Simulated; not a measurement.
# CaH2, a composed functional: a self-consistent calculation at fixed positions

Program: an electronic-structure code (development build), plane waves with its own PAW datasets. The cell is a known structure type with other elements put in, then strained and with its atoms displaced. It was generated, and needn't be a real material.

## Input

Lengths are in Å, energies in eV and positions fractional. Keys for the starting density, mixing and convergence are left out.

```yaml
crystal:
  lattice:
    - [0.000284, 2.518392, 2.520887]
    - [2.520455, -0.001248, 2.52242]
    - [2.519039, 2.518509, 0.000167]
  atoms:
    - { symbol: Ca, position: [0.982435, 0.012424, 0.985016] }
    - { symbol: H, position: [0.261563, 0.2168, 0.303428] }
    - { symbol: H, position: [0.739483, 0.720817, 0.792867] }
kpoints:
  mp_grid: { grid: [6, 6, 6], shift: [0.0, 0.0, 0.0] }
magnetization:
  spin_polarized: false
scf:
  occupations: { method: fermi_dirac }
  lower_state_search: "off"
hamiltonian:
  pseudopotentials: { kind: paw }
  xc:
    exchange: { pbe: { weight: 1.0, kappa: 1.006, mu: 0.2408 } }
    correlation: pbesol
basis:
  ecutwfc: 420
```

## Result

- Free energy: -1861.1552 eV per cell, -620.3851 eV per atom (its zero depends on the PAW datasets)
- Energy extrapolated to zero smearing: -1861.1545 eV per cell
- Valence electrons: 12
- k-points at the start of the run: 112
- Spin: not polarised

Electrons near each atom are the smooth valence density's integral over a sphere (radii in Å: Ca 1.40, H 0.66). The spheres may overlap, only waves up to 11 Å⁻¹ are summed, and the values aren't ionic charges.

| Atom | Electrons |
|---|---|
| Ca 1 | 8.67 |
| H 2 | 0.73 |
| H 3 | 0.73 |

Long-wave Fourier components of the smooth valence density, as the integral over the cell of the density times exp(-iG·r), in electrons:

| h k l | d, Å | Re | Im |
|---|---|---|---|
| 0 1 0 | 2.912 | 5.58 | -0.41 |
| 1 1 1 | 2.910 | 5.68 | 0.67 |
| 0 0 1 | 2.909 | 5.50 | 0.51 |
| 1 0 0 | 2.909 | 5.42 | 0.60 |
| 1 1 0 | 2.522 | 3.35 | -0.13 |
| 0 1 1 | 2.520 | 3.33 | 0.24 |
| 1 0 1 | 2.519 | 3.30 | 1.43 |
| 1 2 1 | 1.783 | 3.84 | 0.22 |
| 0 1 -1 | 1.783 | 3.70 | -0.09 |
| 1 -1 0 | 1.782 | 3.77 | 0.39 |
| 1 0 -1 | 1.782 | 3.81 | 0.30 |
| 2 1 1 | 1.782 | 3.74 | 0.60 |
| 1 1 2 | 1.781 | 3.69 | 0.31 |
| 1 2 0 | 1.521 | 2.09 | -0.08 |

This state isn't known to be the ground state.
